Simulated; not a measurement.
# Pb5Nd, r2SCANh: a self-consistent calculation at fixed positions

Program: an electronic-structure code (development build), plane waves with its own PAW datasets. The cell is a known structure type with other elements put in, at an estimated volume. It was generated, and needn't be a real material.

## Input

Lengths are in Å, energies in eV and positions fractional. Keys for the starting density, mixing and convergence are left out.

```yaml
crystal:
  lattice:
    - [6.47636966, 0.0, 0.0]
    - [-3.23818483, 5.60870596, 0.0]
    - [0.0, 0.0, 5.2620511]
  atoms:
    - { symbol: Pb, position: [0.3333, 0.6667, 0.0] }
    - { symbol: Pb, position: [0.6666, 0.3333, 0.0] }
    - { symbol: Pb, position: [0.5, 0.0, 0.5] }
    - { symbol: Pb, position: [0.5, 0.5, 0.5] }
    - { symbol: Pb, position: [0.0, 0.5, 0.5] }
    - { symbol: Nd, position: [0.0, 0.0, 0.0], spin: 3.0 }
kpoints:
  mp_grid: { grid: [2, 2, 2], shift: [0, 0, 0] }
magnetization:
  spin_polarized: true
scf:
  occupations: { method: fermi_dirac }
hamiltonian:
  pseudopotentials: { kind: paw }
  xc: r2scanh
basis:
  ecutwfc: 500
```

## Result

The hybrid ran on the mesh above. Its free energy and density were then corrected to a 3×3×4 mesh, by adding the change that an r2SCAN run showed between the two meshes.

- Free energy: -66944.4754 eV per cell, -11157.4126 eV per atom (its zero depends on the PAW datasets)
- Valence electrons: 84
- Spin: collinear
- Total spin moment of the cell: about 3.8 μB

Electrons near each atom are the smooth valence density's integral over a sphere (radii in Å: Pb 1.40, Nd 1.40). The spheres may overlap, only waves up to 11 Å⁻¹ are summed, and the values aren't ionic charges. The spin moments are the program's own, from other spheres that don't overlap.

| Atom | Electrons | Spin moment, μB |
|---|---|---|
| Pb 1 | 12.06 | -0.05 |
| Pb 2 | 12.06 | -0.05 |
| Pb 3 | 12.07 | -0.01 |
| Pb 4 | 12.07 | -0.01 |
| Pb 5 | 12.07 | -0.01 |
| Nd 6 | 11.51 | 3.84 |

Long-wave Fourier components of the smooth valence density, as its integral over the cell times exp(-iG·r), in electrons:

| h k l | d, Å | Re | Im |
|---|---|---|---|
| 0 1 0 | 5.609 | -12.1 | 0.00 |
| 1 0 0 | 5.609 | -12.1 | 0.00 |
| 1 -1 0 | 5.609 | -12.1 | 0.00 |
| 0 0 1 | 5.262 | -0.71 | 0.00 |
| 0 1 1 | 3.837 | 8.46 | 0.00 |
| 0 1 -1 | 3.837 | 8.47 | 0.00 |
| 1 0 1 | 3.837 | 8.46 | 0.00 |
| 1 0 -1 | 3.837 | 8.46 | 0.00 |
| 1 -1 1 | 3.837 | 8.46 | 0.00 |
| 1 -1 -1 | 3.837 | 8.46 | 0.00 |
| 1 1 0 | 3.238 | 15.2 | 0.01 |
| 1 -2 0 | 3.238 | 15.2 | 0.01 |
| 2 -1 0 | 3.238 | 15.2 | 0.01 |
| 0 2 0 | 2.804 | 20.0 | 0.00 |

This state isn't known to be the ground state. A hybrid can settle in a wrong state on a partly filled d or f shell, so these values are doubtful.
